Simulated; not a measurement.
# C6N8, r2SCAN: a self-consistent calculation at fixed positions

Program: an electronic-structure code (development build), plane waves with its own PAW datasets. The cell is disordered. It was generated, and needn't be a real material.

## Input

Lengths are in Å, energies in eV and positions fractional. Keys for the starting density, mixing and convergence are left out.

```yaml
crystal:
  lattice:
    - [4.503378, 0.71607, 0.362943]
    - [0.895558, 4.270672, 0.306013]
    - [0.244705, 0.122732, 4.722557]
  atoms:
    - { symbol: C, position: [0.976158, 0.964981, 0.992476] }
    - { symbol: C, position: [0.153515, 0.511594, 0.351711] }
    - { symbol: C, position: [0.707517, 0.452684, 0.812976] }
    - { symbol: C, position: [0.89069, 0.100609, 0.371678] }
    - { symbol: "N", position: [0.099667, 0.782307, 0.642686] }
    - { symbol: "N", position: [0.303883, 0.854385, 0.227938] }
    - { symbol: "N", position: [0.294692, 0.55732, 0.968103] }
    - { symbol: "N", position: [0.754431, 0.735958, 0.230016] }
    - { symbol: "N", position: [0.422437, 0.873044, 0.764736] }
    - { symbol: "N", position: [0.008709, 0.356182, 0.06837] }
    - { symbol: "N", position: [0.091507, 0.20987, 0.640652] }
    - { symbol: "N", position: [0.547207, 0.487631, 0.444721] }
    - { symbol: C, position: [0.53018, 0.11043, 0.010252] }
    - { symbol: C, position: [0.474136, 0.097982, 0.415935] }
kpoints:
  mp_grid: { grid: [4, 5, 4], shift: [0.0, 0.5, 0.0] }
magnetization:
  spin_polarized: false
scf:
  occupations: { method: gaussian, width: 0.083 }
  lower_state_search: "off"
hamiltonian:
  pseudopotentials: { kind: paw }
  xc: r2scan
basis:
  ecutwfc: 500
```

## Result

- Free energy: -4528.4897 eV per cell, -323.4636 eV per atom (its zero depends on the PAW datasets)
- Energy extrapolated to zero smearing: -4528.4807 eV per cell
- Valence electrons: 64
- k-points at the start of the run: 42
- Spin: not polarised

Electrons near each atom are the smooth valence density's integral over a sphere (radii in Å: C 1.06, N 1.02). The spheres may overlap, only waves up to 11 Å⁻¹ are summed, and the values aren't ionic charges.

| Atom | Electrons |
|---|---|
| C 1 | 3.74 |
| C 2 | 3.72 |
| C 3 | 3.52 |
| C 4 | 3.68 |
| N 5 | 4.74 |
| N 6 | 4.85 |
| N 7 | 4.85 |
| N 8 | 4.81 |
| N 9 | 4.77 |
| N 10 | 4.80 |
| N 11 | 4.83 |
| N 12 | 4.73 |
| C 13 | 3.61 |
| C 14 | 3.72 |

Long-wave Fourier components of the smooth valence density, as its integral over the cell times exp(-iG·r), in electrons:

| h k l | d, Å | Re | Im |
|---|---|---|---|
| 0 0 1 | 4.679 | 0.88 | -3.38 |
| 1 0 0 | 4.245 | 1.21 | -6.18 |
| 0 1 0 | 4.073 | 0.58 | 2.69 |
| 1 1 0 | 3.647 | 3.24 | -4.17 |
| 1 0 1 | 3.320 | 3.99 | 0.43 |
| 0 1 1 | 3.171 | 0.43 | 1.33 |
| 1 1 1 | 3.102 | 0.79 | 4.05 |
| 1 0 -1 | 2.993 | -1.87 | -0.45 |
| 0 1 -1 | 2.982 | -1.68 | 0.01 |
| 1 1 -1 | 2.694 | -4.52 | -2.41 |
| 1 -1 0 | 2.529 | -2.49 | 2.17 |
| 0 0 2 | 2.339 | -0.28 | 0.22 |
| 1 -1 1 | 2.247 | -1.61 | 2.14 |
| 2 1 0 | 2.230 | 1.19 | -1.87 |

This state isn't known to be the ground state.
